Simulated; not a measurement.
# K2ScF6Na, PBE: a self-consistent calculation at fixed positions

Program: an electronic-structure code (development build), plane waves with its own PAW datasets. The cell is strained, with displaced atoms. It was generated, and needn't be a real material.

## Input

Lengths are in Å, energies in eV and positions fractional. Keys for the starting density, mixing and convergence are left out.

```yaml
crystal:
  lattice:
    - [-0.000527, 4.278105, 4.30948]
    - [4.211913, 0.06501, 4.243943]
    - [4.232768, 4.233423, 0.044155]
  atoms:
    - { symbol: K, position: [0.214156, 0.279546, 0.266826] }
    - { symbol: K, position: [0.755492, 0.752006, 0.738795] }
    - { symbol: Sc, position: [0.025005, 0.985661, 0.987315] }
    - { symbol: F, position: [0.758113, 0.242112, 0.240676] }
    - { symbol: F, position: [0.236517, 0.779063, 0.233293] }
    - { symbol: F, position: [0.221716, 0.764588, 0.76246] }
    - { symbol: F, position: [0.769225, 0.205619, 0.786155] }
    - { symbol: F, position: [0.238384, 0.239018, 0.731221] }
    - { symbol: F, position: [0.775961, 0.763832, 0.231154] }
    - { symbol: Na, position: [0.488328, 0.487894, 0.522893] }
kpoints:
  mp_grid: { grid: [4, 4, 4], shift: [0.5, 0.0, 0.0] }
magnetization:
  spin_polarized: false
scf:
  occupations: { method: fermi_dirac }
  lower_state_search: "off"
hamiltonian:
  pseudopotentials: { kind: paw }
  xc: pbe
basis:
  ecutwfc: 420
```

## Result

- Free energy: -11563.9546 eV per cell, -1156.3955 eV per atom (its zero depends on the PAW datasets)
- Energy extrapolated to zero smearing: -11563.9546 eV per cell
- Valence electrons: 80
- k-points at the start of the run: 32
- Spin: not polarised

Electrons near each atom are the smooth valence density's integral over a sphere (radii in Å: K 1.40, Sc 1.40, F 0.96, Na 1.40). The spheres may overlap, only waves up to 11 Å⁻¹ are summed, and the values aren't ionic charges.

| Atom | Electrons |
|---|---|
| K 1 | 7.82 |
| K 2 | 7.80 |
| Sc 3 | 10.57 |
| F 4 | 6.71 |
| F 5 | 6.74 |
| F 6 | 6.76 |
| F 7 | 6.74 |
| F 8 | 6.74 |
| F 9 | 6.73 |
| Na 10 | 8.53 |

Long-wave Fourier components of the smooth valence density, as its integral over the cell times exp(-iG·r), in electrons:

| h k l | d, Å | Re | Im |
|---|---|---|---|
| 1 0 0 | 4.930 | 6.72 | -1.61 |
| 1 1 1 | 4.930 | 4.62 | 0.18 |
| 0 0 1 | 4.862 | 2.50 | 1.57 |
| 0 1 0 | 4.830 | 4.33 | 0.34 |
| 1 1 0 | 4.253 | 15.2 | 2.23 |
| 0 1 1 | 4.223 | 15.2 | 3.91 |
| 1 0 1 | 4.222 | 15.5 | 0.45 |
| 2 1 1 | 3.036 | 12.5 | 1.78 |
| 1 0 -1 | 3.004 | 11.8 | 2.55 |
| 1 1 2 | 2.993 | 11.7 | 2.00 |
| 1 2 1 | 2.989 | 12.0 | -0.54 |
| 1 -1 0 | 2.978 | 12.1 | -0.29 |
| 0 1 -1 | 2.958 | 12.7 | 0.87 |
| 2 1 0 | 2.582 | -3.97 | -2.28 |

This state isn't known to be the ground state.
